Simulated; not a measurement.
# CuF, HSE06: a self-consistent calculation at fixed positions

Program: an electronic-structure code (development build), plane waves with its own PAW datasets. The cell is a known structure type with other elements put in, then strained and with its atoms displaced. It was generated, and needn't be a real material.

## Input

Lengths are in Å, energies in eV and positions fractional. Keys for the starting density, mixing and convergence are left out.

```yaml
crystal:
  lattice:
    - [2.699691, -0.011999, 0.034446]
    - [-0.011999, 2.712042, -0.025263]
    - [0.034446, -0.025263, 2.581551]
  atoms:
    - { symbol: Cu, position: [0.945129, 0.046837, 0.075341], spin: 1.0 }
    - { symbol: F, position: [0.447686, 0.513707, 0.548265] }
kpoints:
  mp_grid: { grid: [4, 4, 4], shift: [0, 0, 0] }
magnetization:
  spin_polarized: true
scf:
  occupations: { method: fermi_dirac }
hamiltonian:
  pseudopotentials: { kind: paw }
  xc: hse06
basis:
  ecutwfc: 420
```

## Result

The hybrid ran on the mesh above. Its free energy and density were then corrected to a 7×7×7 mesh, by adding the change that a PBE run showed between the two meshes.

- Free energy: -7431.1705 eV per cell, -3715.5852 eV per atom (its zero depends on the PAW datasets)
- Valence electrons: 26
- k-points at the start of the run: 36
- Spin: collinear, with every site's spin moment under 0.01 μB

Electrons near each atom are the smooth valence density's integral over a sphere (radii in Å: Cu 1.40, F 0.96). The spheres may overlap, only waves up to 11 Å⁻¹ are summed, and the values aren't ionic charges.

| Atom | Electrons |
|---|---|
| Cu 1 | 18.45 |
| F 2 | 6.73 |

Long-wave Fourier components of the smooth valence density, as its integral over the cell times exp(-iG·r), in electrons:

| h k l | d, Å | Re | Im |
|---|---|---|---|
| 0 1 0 | 2.712 | 8.24 | -3.61 |
| 1 0 0 | 2.699 | 8.27 | 3.06 |
| 0 0 1 | 2.581 | 7.36 | -4.72 |
| 1 -1 0 | 1.921 | 12.5 | 8.24 |
| 1 1 0 | 1.905 | 14.8 | 1.47 |
| 1 0 1 | 1.890 | 14.7 | -1.33 |
| 0 1 -1 | 1.887 | 14.5 | 2.77 |
| 0 1 1 | 1.852 | 11.2 | -8.95 |
| 1 0 -1 | 1.841 | 10.3 | 10.1 |
| 1 -1 1 | 1.565 | 6.28 | 1.21 |
| 1 1 1 | 1.536 | 5.50 | -3.55 |
| 1 1 -1 | 1.529 | 5.46 | 3.08 |
| 1 -1 -1 | 1.518 | 1.91 | 6.23 |
| 0 2 0 | 1.356 | 8.56 | -4.64 |

This state isn't known to be the ground state.
